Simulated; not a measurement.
# Ti4Cl4O4, r2SCAN: a self-consistent calculation at fixed positions

Program: an electronic-structure code (development build), plane waves with its own PAW datasets. The cell matches entry 1538554 of the Crystallography Open Database, at 1.001 times its volume per atom.

## Input

Lengths are in Å, energies in eV and positions fractional. Keys for the starting density, mixing and convergence are left out.

```yaml
crystal:
  lattice:
    - [3.7909351, 0.0, 0.0]
    - [0.0, 3.38083394, 0.0]
    - [0.0, 0.0, 16.06396246]
  atoms:
    - { symbol: Ti, position: [0.0, 0.5, 0.061] }
    - { symbol: Ti, position: [0.0, 0.5, 0.561] }
    - { symbol: Ti, position: [0.5, 0.0, 0.439] }
    - { symbol: Ti, position: [0.5, 0.0, 0.939] }
    - { symbol: Cl, position: [0.0, 0.0, 0.16] }
    - { symbol: Cl, position: [0.0, 0.0, 0.66] }
    - { symbol: Cl, position: [0.5, 0.5, 0.34] }
    - { symbol: Cl, position: [0.5, 0.5, 0.84] }
    - { symbol: O, position: [0.0, 0.0, 0.4675] }
    - { symbol: O, position: [0.0, 0.0, 0.9675] }
    - { symbol: O, position: [0.5, 0.5, 0.0325] }
    - { symbol: O, position: [0.5, 0.5, 0.5325] }
kpoints:
  mp_grid: { grid: [5, 5, 2], shift: [0.0, 0.5, 0.0] }
magnetization:
  spin_polarized: true
scf:
  occupations: { method: fermi_dirac }
hamiltonian:
  pseudopotentials: { kind: paw }
  xc: r2scan
basis:
  ecutwfc: 500
```

## Result

- Free energy: -16646.6019 eV per cell, -1387.2168 eV per atom (its zero depends on the PAW datasets)
- Energy extrapolated to zero smearing: -16646.5520 eV per cell
- Valence electrons: 100
- k-points at the start of the run: 18
- Spin: collinear
- Total spin moment of the cell: about 4.0 μB

Electrons near each atom are the smooth valence density's integral over a sphere (radii in Å: Ti 1.40, Cl 1.28, O 0.95). The spheres may overlap, only waves up to 11 Å⁻¹ are summed, and the values aren't ionic charges. The spin moments are the program's own, from other spheres that don't overlap.

| Atom | Electrons | Spin moment, μB |
|---|---|---|
| Ti 1 | 11.36 | 0.68 |
| Ti 2 | 11.36 | 0.68 |
| Ti 3 | 11.36 | 0.68 |
| Ti 4 | 11.36 | 0.68 |
| Cl 5 | 6.34 | 0.01 |
| Cl 6 | 6.34 | 0.01 |
| Cl 7 | 6.34 | 0.01 |
| Cl 8 | 6.34 | 0.01 |
| O 9 | 5.79 | -0.02 |
| O 10 | 5.79 | -0.02 |
| O 11 | 5.79 | -0.02 |
| O 12 | 5.79 | -0.02 |

Long-wave Fourier components of the smooth valence density, as its integral over the cell times exp(-iG·r), in electrons:

| h k l | d, Å | Re | Im |
|---|---|---|---|
| 0 0 2 | 8.032 | 41.8 | 0.00 |
| 0 0 4 | 4.016 | 3.20 | 0.00 |
| 1 0 2 | 3.428 | 0.00 | -29.3 |
| 1 0 -2 | 3.428 | 0.00 | 29.3 |
| 0 1 2 | 3.116 | 0.00 | 14.4 |
| 0 1 -2 | 3.116 | 0.00 | -14.4 |
| 1 0 4 | 2.757 | 0.00 | -5.38 |
| 1 0 -4 | 2.757 | 0.00 | 5.38 |
| 0 0 6 | 2.677 | -0.65 | 0.00 |
| 0 1 4 | 2.586 | 0.00 | 45.6 |
| 0 1 -4 | 2.586 | 0.00 | -45.6 |
| 1 1 0 | 2.523 | 1.26 | 0.00 |
| 1 -1 0 | 2.523 | 1.26 | 0.00 |
| 1 1 2 | 2.407 | -7.22 | 0.00 |

This state isn't known to be the ground state.
